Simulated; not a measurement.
# I2La2, BLYP: a self-consistent calculation at fixed positions

Program: an electronic-structure code (development build), plane waves with its own PAW datasets. The cell is strained, with displaced atoms. It was generated, and needn't be a real material.

## Input

Lengths are in Å, energies in eV and positions fractional. Keys for the starting density, mixing and convergence are left out.

```yaml
crystal:
  lattice:
    - [4.069897, 0.010907, -0.021743]
    - [-2.025503, 3.511775, -0.007878]
    - [-0.053744, -0.053515, 9.989074]
  atoms:
    - { symbol: I, position: [0.366926, 0.703715, 0.247046] }
    - { symbol: I, position: [0.67745, 0.283573, 0.769022] }
    - { symbol: La, position: [0.957733, 0.948326, 0.015619] }
    - { symbol: La, position: [0.035387, 0.018584, 0.513188] }
kpoints:
  mp_grid: { grid: [5, 5, 2], shift: [0.0, 0.5, 0.0] }
magnetization:
  spin_polarized: false
scf:
  occupations: { method: fermi_dirac, width: 0.0232 }
  lower_state_search: "off"
hamiltonian:
  pseudopotentials: { kind: paw }
  xc: blyp
basis:
  ecutwfc: 420
```

## Result

- Free energy: -27603.2142 eV per cell, -6900.8036 eV per atom (its zero depends on the PAW datasets)
- Energy extrapolated to zero smearing: -27603.2109 eV per cell
- Valence electrons: 56
- k-points at the start of the run: 26
- Spin: not polarised

Electrons near each atom are the smooth valence density's integral over a sphere (radii in Å: I 1.40, La 1.40). The spheres may overlap, only waves up to 11 Å⁻¹ are summed, and the values aren't ionic charges.

| Atom | Electrons |
|---|---|
| I 1 | 15.19 |
| I 2 | 15.18 |
| La 3 | 8.25 |
| La 4 | 8.20 |

Long-wave Fourier components of the smooth valence density, as its integral over the cell times exp(-iG·r), in electrons:

| h k l | d, Å | Re | Im |
|---|---|---|---|
| 0 0 1 | 9.988 | 2.21 | -0.26 |
| 0 0 2 | 4.994 | -12.7 | 0.09 |
| 1 0 0 | 3.531 | -3.04 | 2.03 |
| 0 1 0 | 3.517 | 4.04 | 0.79 |
| 1 -1 0 | 3.515 | -5.02 | 1.90 |
| 1 0 -1 | 3.344 | 17.1 | 0.77 |
| 0 0 3 | 3.329 | -4.61 | 0.47 |
| 0 1 -1 | 3.329 | -21.9 | 0.14 |
| 1 -1 -1 | 3.319 | -17.2 | 2.54 |
| 1 0 1 | 3.314 | -18.4 | 5.75 |
| 1 -1 1 | 3.311 | 15.0 | -3.37 |
| 0 1 1 | 3.306 | 20.8 | 1.74 |
| 1 0 -2 | 2.903 | 20.3 | 0.94 |
| 0 1 -2 | 2.890 | 9.10 | 2.37 |

This state isn't known to be the ground state.
